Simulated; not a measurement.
# Bi4MnS7, a composed functional: a self-consistent calculation at fixed positions

Program: an electronic-structure code (development build), plane waves with its own PAW datasets. The cell is strained, with displaced atoms. It was generated, and needn't be a real material.

## Input

Lengths are in Å, energies in eV and positions fractional. Keys for the starting density, mixing and convergence are left out.

```yaml
crystal:
  lattice:
    - [-0.039367, 3.895733, 0.02841]
    - [6.339021, -2.011905, -0.077473]
    - [3.060577, -0.111752, -11.373121]
  atoms:
    - { symbol: Bi, position: [0.135459, 0.237954, 0.079081] }
    - { symbol: Bi, position: [0.913066, 0.756099, 0.933185] }
    - { symbol: Bi, position: [0.32683, 0.626717, 0.333499] }
    - { symbol: Bi, position: [0.670029, 0.361968, 0.672272] }
    - { symbol: Mn, position: [0.975348, 0.993657, 0.492093] }
    - { symbol: S, position: [0.944082, 0.954599, 0.304201] }
    - { symbol: S, position: [0.02168, 0.065316, 0.705391] }
    - { symbol: S, position: [0.268238, 0.512683, 0.848969] }
    - { symbol: S, position: [0.764111, 0.485101, 0.138582] }
    - { symbol: S, position: [0.34954, 0.680659, 0.549142] }
    - { symbol: S, position: [0.662869, 0.304346, 0.452587] }
    - { symbol: S, position: [0.507986, 0.007601, 0.001826] }
kpoints:
  mp_grid: { grid: [5, 3, 2], shift: [0.5, 0.0, 0.5] }
magnetization:
  spin_polarized: false
scf:
  occupations: { method: fermi_dirac }
  lower_state_search: "off"
hamiltonian:
  pseudopotentials: { kind: paw }
  xc: { exchange: r2scan, correlation: pbe }
basis:
  ecutwfc: 500
```

## Result

- Free energy: -59884.7309 eV per cell, -4990.3942 eV per atom (its zero depends on the PAW datasets)
- Energy extrapolated to zero smearing: -59884.6119 eV per cell
- Valence electrons: 117
- k-points at the start of the run: 15
- Spin: not polarised

Electrons near each atom are the smooth valence density's integral over a sphere (radii in Å: Bi 1.40, Mn 1.40, S 1.32). The spheres may overlap, only waves up to 11 Å⁻¹ are summed, and the values aren't ionic charges.

| Atom | Electrons |
|---|---|
| Bi 1 | 12.66 |
| Bi 2 | 12.66 |
| Bi 3 | 12.58 |
| Bi 4 | 12.60 |
| Mn 5 | 14.06 |
| S 6 | 5.41 |
| S 7 | 5.36 |
| S 8 | 5.29 |
| S 9 | 5.42 |
| S 10 | 5.33 |
| S 11 | 5.31 |
| S 12 | 5.40 |

Long-wave Fourier components of the smooth valence density, as its integral over the cell times exp(-iG·r), in electrons:

| h k l | d, Å | Re | Im |
|---|---|---|---|
| 0 0 1 | 11.341 | -4.55 | -1.04 |
| 0 1 1 | 6.089 | 0.38 | -1.22 |
| 0 1 0 | 6.085 | -1.11 | -1.09 |
| 0 0 2 | 5.670 | 17.6 | 0.79 |
| 0 1 2 | 4.851 | -11.1 | 3.66 |
| 0 1 -1 | 4.846 | -9.03 | 0.86 |
| 0 0 3 | 3.780 | 9.65 | -4.57 |
| 1 -1 0 | 3.727 | 16.9 | 0.91 |
| 1 0 0 | 3.693 | 16.0 | 0.62 |
| 0 1 3 | 3.687 | -32.7 | -0.45 |
| 0 1 -2 | 3.683 | 41.3 | 1.50 |
| 1 -1 -1 | 3.646 | -12.7 | -2.95 |
| 1 0 1 | 3.584 | -7.11 | -4.02 |
| 1 -1 1 | 3.444 | 13.4 | -6.15 |

This state isn't known to be the ground state.
